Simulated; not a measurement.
# Tl6IO2, a composed functional: a self-consistent calculation at fixed positions

Program: an electronic-structure code (development build), plane waves with its own PAW datasets. The cell is a crystal's, with a point defect. It was generated, and needn't be a real material.

## Input

Lengths are in Å, energies in eV and positions fractional. Keys for the starting density, mixing and convergence are left out.

```yaml
crystal:
  lattice:
    - [3.650217, 6.335514, 0.12947]
    - [-3.668313, 6.345962, 0.184481]
    - [-0.048954, 0.161304, 6.736189]
  atoms:
    - { symbol: Tl, position: [0.11575, 0.137039, 0.230802] }
    - { symbol: Tl, position: [0.789373, 0.337724, 0.741908] }
    - { symbol: Tl, position: [0.63966, 0.173804, 0.305018] }
    - { symbol: Tl, position: [0.806356, 0.856961, 0.751456] }
    - { symbol: Tl, position: [0.145766, 0.658538, 0.232461] }
    - { symbol: Tl, position: [0.2767, 0.837014, 0.761598] }
    - { symbol: I, position: [0.679603, 0.714405, 0.212572] }
    - { symbol: O, position: [0.011373, 0.029163, 0.015364] }
    - { symbol: O, position: [0.958454, 0.031643, 0.529896] }
kpoints:
  mp_grid: { grid: [3, 3, 3], shift: [0.0, 0.0, 0.0] }
magnetization:
  spin_polarized: false
scf:
  occupations: { method: fermi_dirac }
  lower_state_search: "off"
hamiltonian:
  pseudopotentials: { kind: paw }
  xc:
    exchange: { pbe: { weight: 1.0, kappa: 1.063, mu: 0.1943 } }
    correlation: lda
basis:
  ecutwfc: 420
```

## Result

- Free energy: -77723.7817 eV per cell, -8635.9757 eV per atom (its zero depends on the PAW datasets)
- Energy extrapolated to zero smearing: -77723.7311 eV per cell
- Valence electrons: 107
- k-points at the start of the run: 14
- Spin: not polarised

Electrons near each atom are the smooth valence density's integral over a sphere (radii in Å: Tl 1.40, I 1.40, O 0.95). The spheres may overlap, only waves up to 11 Å⁻¹ are summed, and the values aren't ionic charges.

| Atom | Electrons |
|---|---|
| Tl 1 | 11.40 |
| Tl 2 | 11.19 |
| Tl 3 | 11.19 |
| Tl 4 | 11.20 |
| Tl 5 | 11.17 |
| Tl 6 | 11.21 |
| I 7 | 15.13 |
| O 8 | 5.61 |
| O 9 | 5.54 |

Long-wave Fourier components of the smooth valence density, as its integral over the cell times exp(-iG·r), in electrons:

| h k l | d, Å | Re | Im |
|---|---|---|---|
| 0 0 1 | 6.730 | 2.72 | -13.5 |
| 0 1 0 | 6.343 | 21.0 | 12.2 |
| 1 1 0 | 6.335 | 17.5 | -6.63 |
| 1 0 0 | 6.331 | 17.4 | 17.1 |
| 1 1 1 | 4.729 | 1.21 | 6.62 |
| 0 1 1 | 4.704 | -3.59 | 11.3 |
| 1 0 1 | 4.638 | -2.31 | -1.17 |
| 1 0 -1 | 4.585 | 6.78 | -6.93 |
| 0 1 -1 | 4.533 | 0.93 | 3.01 |
| 1 1 -1 | 4.505 | -7.74 | -19.9 |
| 1 2 0 | 3.662 | 4.16 | -15.0 |
| 1 -1 0 | 3.659 | 5.36 | 1.12 |
| 2 1 0 | 3.654 | 7.12 | -13.8 |
| 0 0 2 | 3.365 | -44.9 | -5.78 |

This state isn't known to be the ground state.
